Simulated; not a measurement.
# Gd2Se2, PBE: a self-consistent calculation at fixed positions

Program: an electronic-structure code (development build), plane waves with its own PAW datasets. The cell matches entry 9008640 of the Crystallography Open Database, at 0.990 times its volume per atom.

## Input

Lengths are in Å, energies in eV and positions fractional. Keys for the starting density, mixing and convergence are left out.

```yaml
crystal:
  lattice:
    - [0.0, 5.75249582, 5.75249582]
    - [2.87624791, 0.0, 2.87624791]
    - [2.87624791, 2.87624791, 0.0]
  atoms:
    - { symbol: Gd, position: [0.0, 0.0, 0.0], spin: 7.0 }
    - { symbol: Gd, position: [0.5, 0.0, 0.0], spin: -7.0 }
    - { symbol: Se, position: [0.25, 0.5, 0.5] }
    - { symbol: Se, position: [0.75, 0.5, 0.5] }
kpoints:
  mp_grid: { grid: [3, 5, 5], shift: [0.5, 0.0, 0.0] }
magnetization:
  spin_polarized: true
scf:
  occupations: { method: gaussian, width: 0.0541 }
hamiltonian:
  pseudopotentials: { kind: paw }
  xc: pbe
basis:
  ecutwfc: 420
```

## Result

- Free energy: -29610.0632 eV per cell, -7402.5158 eV per atom (its zero depends on the PAW datasets)
- Energy extrapolated to zero smearing: -29610.0610 eV per cell
- Valence electrons: 68
- k-points at the start of the run: 24
- Spin: collinear
- Total spin moment of the cell: about 0.0 μB

Electrons near each atom are the smooth valence density's integral over a sphere (radii in Å: Gd 1.40, Se 1.40). The spheres may overlap, only waves up to 11 Å⁻¹ are summed, and the values aren't ionic charges. The spin moments are the program's own, from other spheres that don't overlap.

| Atom | Electrons | Spin moment, μB |
|---|---|---|
| Gd 1 | 15.78 | 6.85 |
| Gd 2 | 15.78 | -6.85 |
| Se 3 | 15.25 | 0.00 |
| Se 4 | 15.25 | 0.00 |

Long-wave Fourier components of the smooth valence density, as its integral over the cell times exp(-iG·r), in electrons:

| h k l | d, Å | Re | Im |
|---|---|---|---|
| 0 1 0 | 3.321 | -0.60 | 0.00 |
| 2 0 0 | 3.321 | -0.60 | 0.00 |
| 0 0 1 | 3.321 | -0.60 | 0.00 |
| 2 1 1 | 3.321 | -0.59 | 0.00 |
| 0 1 1 | 2.876 | 41.3 | 0.00 |
| 2 0 1 | 2.876 | 41.3 | 0.00 |
| 2 1 0 | 2.876 | 41.3 | 0.00 |
| 0 1 -1 | 2.034 | 29.2 | 0.00 |
| 2 0 -1 | 2.034 | 29.2 | 0.00 |
| 2 1 2 | 2.034 | 29.2 | 0.00 |
| 2 2 1 | 2.034 | 29.2 | 0.00 |
| 2 -1 0 | 2.034 | 29.2 | 0.00 |
| 4 1 1 | 2.034 | 29.2 | 0.00 |
| 0 2 1 | 1.734 | -3.09 | 0.00 |

This state isn't known to be the ground state.
